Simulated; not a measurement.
# I2Am2O2, a composed functional: a self-consistent calculation at fixed positions

Program: an electronic-structure code (development build), plane waves with its own PAW datasets. The cell matches entry 4031506 of the Crystallography Open Database, at 1.001 times its volume per atom. It carries a charge of -1 e.

## Input

Lengths are in Å, energies in eV and positions fractional. Keys for the starting density, mixing and convergence are left out.

```yaml
crystal:
  lattice:
    - [4.011956, 0.0, 0.0]
    - [0.0, 4.011956, 0.0]
    - [0.0, 0.0, 9.206195]
  atoms:
    - { symbol: I, position: [0.25, 0.25, 0.649] }
    - { symbol: I, position: [0.75, 0.75, 0.351] }
    - { symbol: Am, position: [0.25, 0.25, 0.206], spin: 6.0 }
    - { symbol: Am, position: [0.75, 0.75, 0.794], spin: 6.0 }
    - { symbol: O, position: [0.75, 0.25, 0.0] }
    - { symbol: O, position: [0.25, 0.75, 0.0] }
kpoints:
  mp_grid: { grid: [3, 3, 1], shift: [0, 0, 0] }
magnetization:
  spin_polarized: true
scf:
  occupations: { method: fermi_dirac }
hamiltonian:
  pseudopotentials: { kind: paw }
  xc:
    exchange: hjs_pbesol
    correlation: pbesol
    exx: { coeff: 0.2, omega: 0.231 }
total_charge: -1
basis:
  ecutwfc: 420
```

## Result

The hybrid ran on the mesh above. Its free energy and density were then corrected to a 5×5×2 mesh, by adding the change that a PBEsol run showed between the two meshes.

- Free energy: -46937.5851 eV per cell, -7822.9308 eV per atom (its zero depends on the PAW datasets)
- Valence electrons: 81
- k-points at the start of the run: 3
- Spin: collinear
- Total spin moment of the cell: about 13.1 μB

Electrons near each atom are the smooth valence density's integral over a sphere (radii in Å: I 1.40, Am 1.40, O 0.95). The spheres may overlap, only waves up to 11 Å⁻¹ are summed, and the values aren't ionic charges. The spin moments are the program's own, from other spheres that don't overlap.

| Atom | Electrons | Spin moment, μB |
|---|---|---|
| I 1 | 15.30 | -0.01 |
| I 2 | 15.30 | -0.01 |
| Am 3 | 14.47 | 6.35 |
| Am 4 | 14.47 | 6.35 |
| O 5 | 5.45 | -0.52 |
| O 6 | 5.45 | -0.52 |

Long-wave Fourier components of the smooth valence density, as the integral over the cell of the density times exp(-iG·r), in electrons:

| h k l | d, Å | Re | Im |
|---|---|---|---|
| 0 0 1 | 9.206 | 1.53 | 0.00 |
| 0 0 2 | 4.603 | -17.9 | 0.00 |
| 0 1 1 | 3.678 | -1.37 | 0.00 |
| 0 1 -1 | 3.678 | 1.37 | 0.00 |
| 1 0 1 | 3.678 | -1.37 | 0.00 |
| 1 0 -1 | 3.678 | 1.37 | 0.00 |
| 0 0 3 | 3.069 | 15.7 | 0.00 |
| 0 1 2 | 3.024 | -28.6 | 0.00 |
| 0 1 -2 | 3.024 | 28.6 | 0.00 |
| 1 0 2 | 3.024 | -28.6 | 0.00 |
| 1 0 -2 | 3.024 | 28.6 | 0.00 |
| 1 1 0 | 2.837 | -27.1 | 0.00 |
| 1 -1 0 | 2.837 | 27.1 | 0.00 |
| 1 1 1 | 2.711 | 15.1 | 0.00 |

This state isn't known to be the ground state. The atoms' spin moments are those before the correction to the finer mesh. An open f shell has many self-consistent states, and a run often ends in a higher one.
